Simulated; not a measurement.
# FZnLi, PBE: a self-consistent calculation at fixed positions

Program: an electronic-structure code (development build), plane waves with its own PAW datasets. The cell is a known structure type with other elements put in, then strained and with its atoms displaced. It was generated, and needn't be a real material.

## Input

Lengths are in Å, energies in eV and positions fractional. Keys for the starting density, mixing and convergence are left out.

```yaml
crystal:
  lattice:
    - [0.005052, 2.457781, 2.45996]
    - [2.465808, 0.00318, 2.461831]
    - [2.468354, 2.462199, 0.000634]
  atoms:
    - { symbol: F, position: [0.012619, 0.999647, 0.934708] }
    - { symbol: Zn, position: [0.655699, 0.816374, 0.847149] }
    - { symbol: Li, position: [0.263141, 0.281149, 0.250156] }
kpoints:
  mp_grid: { grid: [6, 6, 6], shift: [0.5, 0.5, 0.0] }
magnetization:
  spin_polarized: false
scf:
  occupations: { method: fermi_dirac }
  lower_state_search: "off"
hamiltonian:
  pseudopotentials: { kind: paw }
  xc: pbe
basis:
  ecutwfc: 420
```

## Result

- Free energy: -4330.1239 eV per cell, -1443.3746 eV per atom (its zero depends on the PAW datasets)
- Energy extrapolated to zero smearing: -4330.1209 eV per cell
- Valence electrons: 22
- k-points at the start of the run: 108
- Spin: not polarised

Electrons near each atom are the smooth valence density's integral over a sphere (radii in Å: F 0.96, Zn 1.40, Li 1.40). The spheres may overlap, only waves up to 11 Å⁻¹ are summed, and the values aren't ionic charges.

| Atom | Electrons |
|---|---|
| F 1 | 6.81 |
| Zn 2 | 11.86 |
| Li 3 | 3.58 |

Long-wave Fourier components of the smooth valence density, as its integral over the cell times exp(-iG·r), in electrons:

| h k l | d, Å | Re | Im |
|---|---|---|---|
| 1 1 1 | 2.845 | 1.96 | -4.01 |
| 0 0 1 | 2.844 | 9.43 | 6.94 |
| 0 1 0 | 2.840 | 8.11 | 5.71 |
| 1 0 0 | 2.838 | 0.44 | 4.58 |
| 0 1 1 | 2.465 | -1.08 | 8.67 |
| 1 1 0 | 2.461 | -4.11 | -1.24 |
| 1 0 1 | 2.458 | -4.54 | 1.86 |
| 1 1 2 | 1.743 | 6.64 | -3.00 |
| 1 2 1 | 1.742 | 8.14 | -3.78 |
| 1 0 -1 | 1.740 | 6.37 | 3.59 |
| 0 1 -1 | 1.740 | 10.0 | -0.51 |
| 2 1 1 | 1.739 | 10.1 | 1.26 |
| 1 -1 0 | 1.738 | 7.73 | 4.68 |
| 1 2 2 | 1.487 | 6.15 | 1.24 |

This state isn't known to be the ground state.
